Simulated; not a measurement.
# As2F2O6, r2SCAN: a self-consistent calculation at fixed positions

Program: an electronic-structure code (development build), plane waves with its own PAW datasets. The cell is a known structure type with other elements put in, at an estimated volume. It was generated, and needn't be a real material.

## Input

Lengths are in Å, energies in eV and positions fractional. Keys for the starting density, mixing and convergence are left out.

```yaml
crystal:
  lattice:
    - [2.370547, 4.105908, 0.0]
    - [-2.370547, 4.105908, 0.0]
    - [0.0, -2.737272, 4.670756]
  atoms:
    - { symbol: As, position: [0.3386, 0.3386, 0.0158] }
    - { symbol: As, position: [0.6614, 0.6614, 0.9842] }
    - { symbol: F, position: [0.139, 0.139, 0.417] }
    - { symbol: F, position: [0.861, 0.861, 0.583] }
    - { symbol: O, position: [0.2987, 0.5477, 0.7821] }
    - { symbol: O, position: [0.9357, 0.2987, 0.7821] }
    - { symbol: O, position: [0.5477, 0.9357, 0.7821] }
    - { symbol: O, position: [0.7013, 0.4523, 0.2179] }
    - { symbol: O, position: [0.0643, 0.7013, 0.2179] }
    - { symbol: O, position: [0.4523, 0.0643, 0.2179] }
kpoints:
  mp_grid: { grid: [5, 5, 4], shift: [0.5, 0.5, 0.0] }
magnetization:
  spin_polarized: false
scf:
  occupations: { method: gaussian, width: 0.0725 }
  lower_state_search: "off"
hamiltonian:
  pseudopotentials: { kind: paw }
  xc: r2scan
basis:
  ecutwfc: 500
```

## Result

- Free energy: -14739.7102 eV per cell, -1473.9710 eV per atom (its zero depends on the PAW datasets)
- Energy extrapolated to zero smearing: -14739.6980 eV per cell
- Valence electrons: 80
- k-points at the start of the run: 51
- Spin: not polarised

Electrons near each atom are the smooth valence density's integral over a sphere (radii in Å: As 1.40, F 0.96, O 0.95). The spheres may overlap, only waves up to 11 Å⁻¹ are summed, and the values aren't ionic charges.

| Atom | Electrons |
|---|---|
| As 1 | 16.66 |
| As 2 | 16.66 |
| F 3 | 6.46 |
| F 4 | 6.46 |
| O 5 | 5.75 |
| O 6 | 5.75 |
| O 7 | 5.75 |
| O 8 | 5.75 |
| O 9 | 5.75 |
| O 10 | 5.75 |

Long-wave Fourier components of the smooth valence density, as its integral over the cell times exp(-iG·r), in electrons:

| h k l | d, Å | Re | Im |
|---|---|---|---|
| 0 0 1 | 4.671 | 19.5 | 0.00 |
| 1 1 -1 | 3.940 | -7.59 | 0.00 |
| 0 1 0 | 3.940 | -7.59 | 0.00 |
| 1 0 0 | 3.940 | -7.59 | 0.00 |
| 1 1 0 | 3.542 | -14.6 | 0.00 |
| 0 1 -1 | 3.542 | -14.6 | 0.00 |
| 1 0 -1 | 3.542 | -14.6 | 0.00 |
| 0 1 1 | 2.665 | -18.8 | 0.00 |
| 1 0 1 | 2.665 | -18.8 | 0.00 |
| 1 1 -2 | 2.665 | -18.8 | 0.00 |
| 1 2 -1 | 2.370 | 15.5 | 0.00 |
| 1 -1 0 | 2.370 | 15.5 | 0.00 |
| 2 1 -1 | 2.370 | 15.5 | 0.00 |
| 0 0 2 | 2.335 | 1.07 | 0.00 |

This state isn't known to be the ground state.
